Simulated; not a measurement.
# Mn2W2O8, r2SCAN: a self-consistent calculation at fixed positions

Program: an electronic-structure code (development build), plane waves with its own PAW datasets. The cell is strained, with displaced atoms. It was generated, and needn't be a real material.

## Input

Lengths are in Å, energies in eV and positions fractional. Keys for the starting density, mixing and convergence are left out.

```yaml
crystal:
  lattice:
    - [4.912479, -0.014971, -0.102684]
    - [-0.017865, 5.951568, 0.01116]
    - [-0.20743, 0.009986, 4.720695]
  atoms:
    - { symbol: Mn, position: [0.51379, 0.693987, 0.283606] }
    - { symbol: Mn, position: [0.493704, 0.295394, 0.735238] }
    - { symbol: W, position: [0.99875, 0.184277, 0.252233] }
    - { symbol: W, position: [0.004253, 0.815446, 0.737791] }
    - { symbol: O, position: [0.223953, 0.127531, 0.928109] }
    - { symbol: O, position: [0.780538, 0.092536, 0.565249] }
    - { symbol: O, position: [0.80593, 0.907214, 0.090971] }
    - { symbol: O, position: [0.200814, 0.90219, 0.443816] }
    - { symbol: O, position: [0.236393, 0.370238, 0.396503] }
    - { symbol: O, position: [0.725624, 0.373618, 0.101677] }
    - { symbol: O, position: [0.746268, 0.616725, 0.597094] }
    - { symbol: O, position: [0.273142, 0.608344, 0.912061] }
kpoints:
  mp_grid: { grid: [4, 3, 4], shift: [0.5, 0.5, 0.0] }
magnetization:
  spin_polarized: false
scf:
  occupations: { method: fermi_dirac }
  lower_state_search: "off"
hamiltonian:
  pseudopotentials: { kind: paw }
  xc: r2scan
basis:
  ecutwfc: 500
```

## Result

- Free energy: -33149.2234 eV per cell, -2762.4353 eV per atom (its zero depends on the PAW datasets)
- Energy extrapolated to zero smearing: -33149.0353 eV per cell
- Valence electrons: 106
- k-points at the start of the run: 24
- Spin: not polarised

Electrons near each atom are the smooth valence density's integral over a sphere (radii in Å: Mn 1.40, W 1.40, O 0.95). The spheres may overlap, only waves up to 11 Å⁻¹ are summed, and the values aren't ionic charges.

| Atom | Electrons |
|---|---|
| Mn 1 | 14.42 |
| Mn 2 | 14.53 |
| W 3 | 13.61 |
| W 4 | 13.15 |
| O 5 | 5.75 |
| O 6 | 5.78 |
| O 7 | 5.76 |
| O 8 | 5.86 |
| O 9 | 5.88 |
| O 10 | 5.73 |
| O 11 | 5.81 |
| O 12 | 5.66 |

Long-wave Fourier components of the smooth valence density, as the integral over the cell of the density times exp(-iG·r), in electrons:

| h k l | d, Å | Re | Im |
|---|---|---|---|
| 0 1 0 | 5.952 | 2.34 | -1.87 |
| 1 0 0 | 4.903 | -0.41 | 0.35 |
| 0 0 1 | 4.715 | -4.99 | -0.64 |
| 1 -1 0 | 3.795 | 21.3 | -0.14 |
| 1 1 0 | 3.773 | 17.0 | 1.22 |
| 0 1 1 | 3.703 | 2.34 | -2.73 |
| 0 1 -1 | 3.689 | -3.53 | -3.01 |
| 1 0 -1 | 3.514 | -1.41 | 0.18 |
| 1 0 1 | 3.294 | 3.42 | -2.17 |
| 1 -1 -1 | 3.035 | -32.6 | 1.30 |
| 1 1 -1 | 3.017 | 30.8 | 2.45 |
| 0 2 0 | 2.976 | -20.2 | -1.30 |
| 1 -1 1 | 2.884 | 28.8 | -1.42 |
| 1 1 1 | 2.880 | -29.0 | 1.21 |

This state isn't known to be the ground state. Spin polarisation was switched off, and a magnetic state may lie much lower.
